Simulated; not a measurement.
# YbSi3, a composed functional: a self-consistent calculation at fixed positions

Program: an electronic-structure code (development build), plane waves with its own PAW datasets. The cell is a known structure type with other elements put in, at an estimated volume. It was generated, and needn't be a real material.

## Input

Lengths are in Å, energies in eV and positions fractional. Keys for the starting density, mixing and convergence are left out.

```yaml
crystal:
  lattice:
    - [3.990654, 0.0, 0.0]
    - [0.0, 3.990654, 0.0]
    - [0.0, 0.0, 3.990654]
  atoms:
    - { symbol: Yb, position: [0.0, 0.0, 0.0] }
    - { symbol: Si, position: [0.0, 0.5, 0.5] }
    - { symbol: Si, position: [0.5, 0.0, 0.5] }
    - { symbol: Si, position: [0.5, 0.5, 0.0] }
kpoints:
  mp_grid: { grid: [3, 3, 3], shift: [0, 0, 0] }
magnetization:
  spin_polarized: false
scf:
  occupations: { method: cold, width: 0.0138 }
hamiltonian:
  pseudopotentials: { kind: paw }
  xc: { exchange: pbe, correlation: pbe, exx: { coeff: 0.423 } }
basis:
  ecutwfc: 420
```

## Result

The hybrid ran on the mesh above. Its free energy and density were then corrected to a 5×5×5 mesh, by adding the change that a PBE run showed between the two meshes.

- Free energy: -15699.7608 eV per cell, -3924.9402 eV per atom (its zero depends on the PAW datasets)
- Valence electrons: 36
- Spin: not polarised

Electrons near each atom are the smooth valence density's integral over a sphere (radii in Å: Yb 1.40, Si 1.40). The spheres may overlap, only waves up to 11 Å⁻¹ are summed, and the values aren't ionic charges.

| Atom | Electrons |
|---|---|
| Yb 1 | 22.56 |
| Si 2 | 3.33 |
| Si 3 | 3.34 |
| Si 4 | 3.34 |

Long-wave Fourier components of the smooth valence density, as its integral over the cell times exp(-iG·r), in electrons:

| h k l | d, Å | Re | Im |
|---|---|---|---|
| 0 0 1 | 3.991 | 17.2 | 0.00 |
| 0 1 0 | 3.991 | 17.2 | 0.00 |
| 1 0 0 | 3.991 | 17.2 | 0.00 |
| 0 1 1 | 2.822 | 15.0 | 0.00 |
| 0 1 -1 | 2.822 | 15.0 | 0.00 |
| 1 0 1 | 2.822 | 15.0 | 0.00 |
| 1 0 -1 | 2.822 | 15.0 | 0.00 |
| 1 1 0 | 2.822 | 15.0 | 0.00 |
| 1 -1 0 | 2.822 | 15.0 | 0.00 |
| 1 1 1 | 2.304 | 14.5 | 0.00 |
| 1 1 -1 | 2.304 | 14.5 | 0.00 |
| 1 -1 1 | 2.304 | 14.5 | 0.00 |
| 1 -1 -1 | 2.304 | 14.5 | 0.00 |
| 0 0 2 | 1.995 | 11.9 | 0.00 |

This state isn't known to be the ground state.
